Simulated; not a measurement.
# Au6Tb2B2, r2SCAN +U: a self-consistent calculation at fixed positions

Program: an electronic-structure code (development build), plane waves with its own PAW datasets. The cell is a known structure type with other elements put in, at an estimated volume. It was generated, and needn't be a real material.

## Input

Lengths are in Å, energies in eV and positions fractional. Keys for the starting density, mixing and convergence are left out.

```yaml
crystal:
  lattice:
    - [4.48104399, 0.0, 4.48104399]
    - [0.0, 4.48104399, 0.0]
    - [4.48104399, 0.0, -4.48104399]
  atoms:
    - { symbol: Au, position: [0.25, 0.5, 0.75] }
    - { symbol: Au, position: [0.75, 0.5, 0.25] }
    - { symbol: Au, position: [0.0, 0.0, 0.5] }
    - { symbol: Au, position: [0.5, 0.0, 0.0] }
    - { symbol: Au, position: [0.25, 0.5, 0.25] }
    - { symbol: Au, position: [0.75, 0.5, 0.75] }
    - { symbol: Tb, position: [0.0, 0.0, 0.0] }
    - { symbol: Tb, position: [0.5, 0.0, 0.5] }
    - { symbol: B, position: [0.0, 0.5, 0.5] }
    - { symbol: B, position: [0.5, 0.5, 0.0] }
kpoints:
  mp_grid: { grid: [3, 4, 3], shift: [0.5, 0.5, 0.5] }
magnetization:
  spin_polarized: true
scf:
  occupations: { method: fermi_dirac }
hamiltonian:
  pseudopotentials: { kind: paw }
  xc: r2scan
  hubbard:
    projectors: all-electron-ortho-atomic
    sites: [{ species: Tb, l: f, u_eff: 5.57 }]
basis:
  ecutwfc: 500
```

## Result

- Free energy: -99210.3723 eV per cell, -9921.0372 eV per atom (its zero depends on the PAW datasets)
- Energy extrapolated to zero smearing: -99210.3361 eV per cell
- Valence electrons: 158
- k-points at the start of the run: 18 (the crystal's symmetry wasn't imposed)
- Spin: collinear
- Total spin moment of the cell: about 12.3 μB

Electrons near each atom are the smooth valence density's integral over a sphere (radii in Å: Au 1.40, Tb 1.40, B 1.15). The spheres may overlap, only waves up to 11 Å⁻¹ are summed, and the values aren't ionic charges. The spin moments are the program's own, from other spheres that don't overlap.

| Atom | Electrons | Spin moment, μB |
|---|---|---|
| Au 1 | 18.01 | -0.01 |
| Au 2 | 18.01 | -0.01 |
| Au 3 | 18.02 | -0.01 |
| Au 4 | 18.02 | -0.01 |
| Au 5 | 18.01 | -0.01 |
| Au 6 | 18.01 | -0.01 |
| Tb 7 | 16.55 | 6.12 |
| Tb 8 | 16.55 | 6.12 |
| B 9 | 2.95 | -0.04 |
| B 10 | 2.95 | -0.04 |

Long-wave Fourier components of the smooth valence density, as its integral over the cell times exp(-iG·r), in electrons:

| h k l | d, Å | Re | Im |
|---|---|---|---|
| 0 1 0 | 4.481 | -5.39 | 0.00 |
| 1 0 1 | 4.481 | -5.41 | 0.00 |
| 1 0 -1 | 4.481 | -5.41 | 0.00 |
| 0 0 2 | 3.169 | 2.00 | 0.00 |
| 1 1 1 | 3.169 | 1.98 | 0.00 |
| 1 1 -1 | 3.169 | 1.99 | 0.00 |
| 1 -1 1 | 3.169 | 1.98 | 0.00 |
| 1 -1 -1 | 3.169 | 2.00 | 0.00 |
| 2 0 0 | 3.169 | 2.00 | 0.00 |
| 0 1 2 | 2.587 | 78.6 | 0.00 |
| 0 1 -2 | 2.587 | 78.6 | 0.00 |
| 2 1 0 | 2.587 | 78.6 | 0.00 |
| 2 -1 0 | 2.587 | 78.6 | 0.00 |
| 0 2 0 | 2.240 | 69.1 | 0.00 |

This state isn't known to be the ground state. An open f shell has many self-consistent states, and a run often ends in a higher one.
